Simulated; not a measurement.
# CaAl2Ge2, LDA: a self-consistent calculation at fixed positions

Program: an electronic-structure code (development build), plane waves with its own PAW datasets. The cell is strained, with displaced atoms. It was generated, and needn't be a real material.

## Input

Lengths are in Å, energies in eV and positions fractional. Keys for the starting density, mixing and convergence are left out.

```yaml
crystal:
  lattice:
    - [4.19982, -0.079605, 0.069292]
    - [-2.16885, 3.706302, -0.045481]
    - [0.119085, -0.021503, 7.018297]
  atoms:
    - { symbol: Ca, position: [0.998483, 0.003673, 0.006226] }
    - { symbol: Al, position: [0.31761, 0.642334, 0.64393] }
    - { symbol: Al, position: [0.683633, 0.363067, 0.372668] }
    - { symbol: Ge, position: [0.319291, 0.658675, 0.257344] }
    - { symbol: Ge, position: [0.655421, 0.337406, 0.744642] }
kpoints:
  mp_grid: { grid: [5, 5, 3], shift: [0.0, 0.5, 0.5] }
magnetization:
  spin_polarized: false
scf:
  occupations: { method: cold, width: 0.0124 }
  lower_state_search: "off"
hamiltonian:
  pseudopotentials: { kind: paw }
  xc: lda
basis:
  ecutwfc: 420
```

## Result

- Free energy: -11231.8308 eV per cell, -2246.3662 eV per atom (its zero depends on the PAW datasets)
- Energy extrapolated to zero smearing: -11231.8308 eV per cell
- Valence electrons: 44
- k-points at the start of the run: 38
- Spin: not polarised

Electrons near each atom are the smooth valence density's integral over a sphere (radii in Å: Ca 1.40, Al 1.40, Ge 1.40). The spheres may overlap, only waves up to 11 Å⁻¹ are summed, and the values aren't ionic charges.

| Atom | Electrons |
|---|---|
| Ca 1 | 8.49 |
| Al 2 | 2.12 |
| Al 3 | 2.13 |
| Ge 4 | 13.19 |
| Ge 5 | 13.22 |

Long-wave Fourier components of the smooth valence density, as its integral over the cell times exp(-iG·r), in electrons:

| h k l | d, Å | Re | Im |
|---|---|---|---|
| 0 0 1 | 7.015 | 4.75 | -0.20 |
| 1 -1 0 | 3.702 | -4.63 | -0.50 |
| 0 1 0 | 3.664 | -6.26 | -0.28 |
| 1 0 0 | 3.584 | -4.84 | -0.78 |
| 0 0 2 | 3.508 | -15.1 | -0.20 |
| 1 -1 1 | 3.318 | 24.0 | 1.12 |
| 0 1 -1 | 3.255 | -9.50 | -0.16 |
| 0 1 1 | 3.241 | 23.4 | -0.25 |
| 1 -1 -1 | 3.232 | -10.3 | -0.77 |
| 1 0 1 | 3.225 | -10.1 | -1.52 |
| 1 0 -1 | 3.158 | 23.1 | 1.79 |
| 1 -1 2 | 2.588 | 12.4 | 0.14 |
| 0 1 -2 | 2.540 | 15.1 | 0.51 |
| 1 0 2 | 2.540 | 14.3 | 0.37 |

This state isn't known to be the ground state.
